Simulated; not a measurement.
# La4Au4Sb4, r2SCAN: a self-consistent calculation at fixed positions

Program: an electronic-structure code (development build), plane waves with its own PAW datasets. The cell is a crystal's, with a point defect. It was generated, and needn't be a real material.

## Input

Lengths are in Å, energies in eV and positions fractional. Keys for the starting density, mixing and convergence are left out.

```yaml
crystal:
  lattice:
    - [2.344416, 4.046031, -0.109208]
    - [-2.34069, 4.043874, -0.111494]
    - [0.008297, -0.462381, 16.905237]
  atoms:
    - { symbol: La, position: [0.99855, 0.000934, 0.002283] }
    - { symbol: La, position: [0.018752, 0.994706, 0.491046] }
    - { symbol: Au, position: [0.306767, 0.347988, 0.109393] }
    - { symbol: Sb, position: [0.66752, 0.676907, 0.608386] }
    - { symbol: Sb, position: [0.328169, 0.358579, 0.39215] }
    - { symbol: Sb, position: [0.697817, 0.625528, 0.882043] }
    - { symbol: Au, position: [0.335783, 0.353918, 0.656654] }
    - { symbol: Sb, position: [0.663014, 0.658685, 0.162309] }
    - { symbol: Au, position: [0.375249, 0.31416, 0.848975] }
    - { symbol: Au, position: [0.659638, 0.669363, 0.345577] }
    - { symbol: La, position: [0.009333, 0.007377, 0.249326] }
    - { symbol: La, position: [0.004338, 0.968168, 0.752323] }
kpoints:
  mp_grid: { grid: [5, 5, 1], shift: [0.0, 0.0, 0.5] }
magnetization:
  spin_polarized: false
scf:
  occupations: { method: methfessel_paxton, width: 0.0231 }
  lower_state_search: "off"
hamiltonian:
  pseudopotentials: { kind: paw }
  xc: r2scan
basis:
  ecutwfc: 500
```

## Result

- Free energy: -103721.0815 eV per cell, -8643.4235 eV per atom (its zero depends on the PAW datasets)
- Energy extrapolated to zero smearing: -103721.0815 eV per cell
- Valence electrons: 180
- k-points at the start of the run: 13
- Spin: not polarised

Electrons near each atom are the smooth valence density's integral over a sphere (radii in Å: La 1.40, Au 1.40, Sb 1.40). The spheres may overlap, only waves up to 11 Å⁻¹ are summed, and the values aren't ionic charges.

| Atom | Electrons |
|---|---|
| La 1 | 8.10 |
| La 2 | 8.18 |
| Au 3 | 17.92 |
| Sb 4 | 13.20 |
| Sb 5 | 13.28 |
| Sb 6 | 13.28 |
| Au 7 | 17.94 |
| Sb 8 | 13.27 |
| Au 9 | 17.98 |
| Au 10 | 17.97 |
| La 11 | 8.26 |
| La 12 | 8.19 |

Long-wave Fourier components of the smooth valence density, as its integral over the cell times exp(-iG·r), in electrons:

| h k l | d, Å | Re | Im |
|---|---|---|---|
| 0 0 1 | 16.886 | 0.32 | 0.20 |
| 0 0 2 | 8.443 | -14.9 | 1.94 |
| 0 0 3 | 5.629 | -0.50 | -3.14 |
| 0 0 4 | 4.222 | -59.5 | -2.14 |
| 1 0 0 | 4.055 | -26.7 | -5.61 |
| 0 1 0 | 4.051 | -31.7 | -4.63 |
| 1 1 0 | 4.040 | -22.2 | 7.42 |
| 1 1 -1 | 3.979 | 15.8 | 3.02 |
| 1 0 -1 | 3.967 | -7.25 | 0.00 |
| 0 1 -1 | 3.965 | -13.3 | -8.05 |
| 1 0 1 | 3.919 | 10.1 | -5.97 |
| 0 1 1 | 3.915 | 12.3 | -8.55 |
| 1 1 1 | 3.882 | -16.6 | 5.16 |
| 1 1 -2 | 3.725 | -1.34 | -2.71 |

This state isn't known to be the ground state.
